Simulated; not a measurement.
# AlAs, PBE: a self-consistent calculation at fixed positions

Program: an electronic-structure code (development build), plane waves with its own PAW datasets. The cell is a known structure type with other elements put in, at an estimated volume. It was generated, and needn't be a real material.

## Input

Lengths are in Å, energies in eV and positions fractional. Keys for the starting density, mixing and convergence are left out.

```yaml
crystal:
  lattice:
    - [0.0, 2.868648, 2.868648]
    - [2.868648, 0.0, 2.868648]
    - [2.868648, 2.868648, 0.0]
  atoms:
    - { symbol: Al, position: [0.0, 0.0, 0.0] }
    - { symbol: As, position: [0.25, 0.25, 0.25] }
kpoints:
  mp_grid: { grid: [5, 5, 5], shift: [0.0, 0.0, 0.0] }
magnetization:
  spin_polarized: false
scf:
  occupations: { method: fermi_dirac }
  lower_state_search: "off"
hamiltonian:
  pseudopotentials: { kind: paw }
  xc: pbe
basis:
  ecutwfc: 420
```

## Result

- Free energy: -5394.5808 eV per cell, -2697.2904 eV per atom (its zero depends on the PAW datasets)
- Energy extrapolated to zero smearing: -5394.5808 eV per cell
- Valence electrons: 18
- k-points at the start of the run: 10
- Spin: not polarised

Electrons near each atom are the smooth valence density's integral over a sphere (radii in Å: Al 1.40, As 1.40). The spheres may overlap, only waves up to 11 Å⁻¹ are summed, and the values aren't ionic charges.

| Atom | Electrons |
|---|---|
| Al 1 | 2.13 |
| As 2 | 14.29 |

Long-wave Fourier components of the smooth valence density, as its integral over the cell times exp(-iG·r), in electrons:

| h k l | d, Å | Re | Im |
|---|---|---|---|
| 0 0 1 | 3.312 | 0.69 | -10.8 |
| 0 1 0 | 3.312 | 0.69 | -10.8 |
| 1 0 0 | 3.312 | 0.69 | -10.8 |
| 1 1 1 | 3.312 | 0.69 | 10.8 |
| 0 1 1 | 2.869 | -9.41 | 0.00 |
| 1 0 1 | 2.869 | -9.41 | 0.00 |
| 1 1 0 | 2.869 | -9.41 | 0.00 |
| 0 1 -1 | 2.028 | 7.12 | 0.00 |
| 1 0 -1 | 2.028 | 7.12 | 0.00 |
| 1 1 2 | 2.028 | 7.12 | 0.00 |
| 1 2 1 | 2.028 | 7.12 | 0.00 |
| 1 -1 0 | 2.028 | 7.12 | 0.00 |
| 2 1 1 | 2.028 | 7.12 | 0.00 |
| 0 1 2 | 1.730 | -0.20 | 6.00 |

This state isn't known to be the ground state.
